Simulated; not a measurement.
# Sb3Sn4, PBE with spin-orbit coupling: a self-consistent calculation at fixed positions

Program: an electronic-structure code (development build), plane waves with its own PAW datasets. The cell is a known structure type with other elements put in, then strained and with its atoms displaced. It was generated, and needn't be a real material.

## Input

Lengths are in Å, energies in eV and positions fractional. Keys for the starting density, mixing and convergence are left out.

```yaml
crystal:
  lattice:
    - [0.701725, -4.140559, 0.000838]
    - [0.000106, 2.130376, -3.62057]
    - [12.580116, -0.001611, -0.001317]
  atoms:
    - { symbol: Sb, position: [0.959145, 0.954049, 0.97792] }
    - { symbol: Sn, position: [0.667615, 0.847499, 0.441301] }
    - { symbol: Sn, position: [0.387334, 0.278401, 0.543803] }
    - { symbol: Sn, position: [0.529324, 0.844732, 0.871202] }
    - { symbol: Sn, position: [0.64711, 0.330665, 0.130546] }
    - { symbol: Sb, position: [0.194951, 0.63146, 0.292834] }
    - { symbol: Sb, position: [0.75495, 0.348332, 0.749353] }
kpoints:
  mp_grid: { grid: [5, 5, 2], shift: [0.0, 0.0, 0.5] }
magnetization:
  noncollinear: true
  spin_orbit: true
scf:
  occupations: { method: fermi_dirac, width: 0.036 }
hamiltonian:
  pseudopotentials: { kind: paw_fr }
  xc: pbe
basis:
  ecutwfc: 420
```

## Result

- Free energy: -43559.4195 eV per cell, -6222.7742 eV per atom (its zero depends on the PAW datasets)
- Energy extrapolated to zero smearing: -43559.4116 eV per cell
- Valence electrons: 101
- k-points at the start of the run: 25
- Spin: spinor wavefunctions, with every site's spin moment under 0.01 μB

Electrons near each atom are the smooth valence density's integral over a sphere (radii in Å: Sb 1.40, Sn 1.40). The spheres may overlap, only waves up to 11 Å⁻¹ are summed, and the values aren't ionic charges.

| Atom | Electrons |
|---|---|
| Sb 1 | 13.46 |
| Sn 2 | 12.56 |
| Sn 3 | 12.44 |
| Sn 4 | 12.90 |
| Sn 5 | 12.19 |
| Sb 6 | 13.07 |
| Sb 7 | 13.34 |

Long-wave Fourier components of the smooth valence density, as its integral over the cell times exp(-iG·r), in electrons:

| h k l | d, Å | Re | Im |
|---|---|---|---|
| 0 0 1 | 12.343 | 3.35 | 1.23 |
| 0 0 2 | 6.172 | 6.08 | 11.9 |
| 0 0 3 | 4.114 | -8.87 | -0.34 |
| 1 -1 0 | 3.620 | -3.93 | 0.61 |
| 0 1 0 | 3.620 | 1.43 | 0.12 |
| 1 0 1 | 3.619 | -1.08 | 5.16 |
| 1 -1 1 | 3.570 | -1.58 | -0.92 |
| 0 1 1 | 3.570 | 17.3 | 9.13 |
| 1 0 0 | 3.568 | -12.9 | 14.3 |
| 1 -1 -1 | 3.385 | -4.72 | -5.69 |
| 0 1 -1 | 3.385 | -0.14 | -4.20 |
| 1 0 2 | 3.385 | -1.10 | 2.14 |
| 0 1 2 | 3.265 | -6.22 | 15.0 |
| 1 -1 2 | 3.265 | 7.50 | 0.34 |

This state isn't known to be the ground state.
